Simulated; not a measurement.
# In2LuSi2, PBEsol: a self-consistent calculation at fixed positions

Program: an electronic-structure code (development build), plane waves with its own PAW datasets. The cell is a known structure type with other elements put in, at an estimated volume, with no exact symmetry. It was generated, and needn't be a real material.

## Input

Lengths are in Å, energies in eV and positions fractional. Keys for the starting density, mixing and convergence are left out.

```yaml
crystal:
  lattice:
    - [4.46605903, 0.00808875, -0.03218702]
    - [-2.22602409, 3.88738787, -0.00839538]
    - [-0.05118289, -0.04496529, 7.06091019]
  atoms:
    - { symbol: In, position: [0.249686, 0.599724, 0.599259] }
    - { symbol: In, position: [0.645859, 0.317995, 0.395613] }
    - { symbol: Lu, position: [0.977426, 0.96811, 0.963922] }
    - { symbol: Si, position: [0.303636, 0.741363, 0.303836] }
    - { symbol: Si, position: [0.591831, 0.256714, 0.747342] }
kpoints:
  mp_grid: { grid: [5, 5, 3], shift: [0.0, 0.5, 0.5] }
magnetization:
  spin_polarized: false
scf:
  occupations: { method: fermi_dirac }
  lower_state_search: "off"
hamiltonian:
  pseudopotentials: { kind: paw }
  xc: pbesol
basis:
  ecutwfc: 420
```

## Result

- Free energy: -26902.5740 eV per cell, -5380.5148 eV per atom (its zero depends on the PAW datasets)
- Energy extrapolated to zero smearing: -26902.5402 eV per cell
- Valence electrons: 59
- k-points at the start of the run: 38
- Spin: not polarised

Electrons near each atom are the smooth valence density's integral over a sphere (radii in Å: In 1.40, Lu 1.40, Si 1.40). The spheres may overlap, only waves up to 11 Å⁻¹ are summed, and the values aren't ionic charges.

| Atom | Electrons |
|---|---|
| In 1 | 11.84 |
| In 2 | 11.78 |
| Lu 3 | 22.66 |
| Si 4 | 3.67 |
| Si 5 | 3.35 |

Long-wave Fourier components of the smooth valence density, as its integral over the cell times exp(-iG·r), in electrons:

| h k l | d, Å | Re | Im |
|---|---|---|---|
| 0 0 1 | 7.060 | 2.65 | 5.04 |
| 0 1 0 | 3.891 | 7.64 | 0.93 |
| 1 0 0 | 3.879 | 11.4 | 0.06 |
| 1 -1 0 | 3.868 | 6.95 | -2.77 |
| 0 0 2 | 3.530 | 18.7 | 9.37 |
| 1 0 -1 | 3.427 | 15.7 | -1.93 |
| 0 1 -1 | 3.426 | 31.1 | 2.87 |
| 1 -1 -1 | 3.401 | 31.7 | -5.08 |
| 0 1 1 | 3.390 | 20.2 | 7.33 |
| 1 -1 1 | 3.383 | 18.9 | 3.32 |
| 1 0 1 | 3.373 | 27.9 | 10.9 |
| 1 0 -2 | 2.636 | 25.6 | -1.42 |
| 0 1 -2 | 2.631 | 3.76 | -6.54 |
| 1 -1 -2 | 2.615 | 1.89 | -7.42 |

This state isn't known to be the ground state.
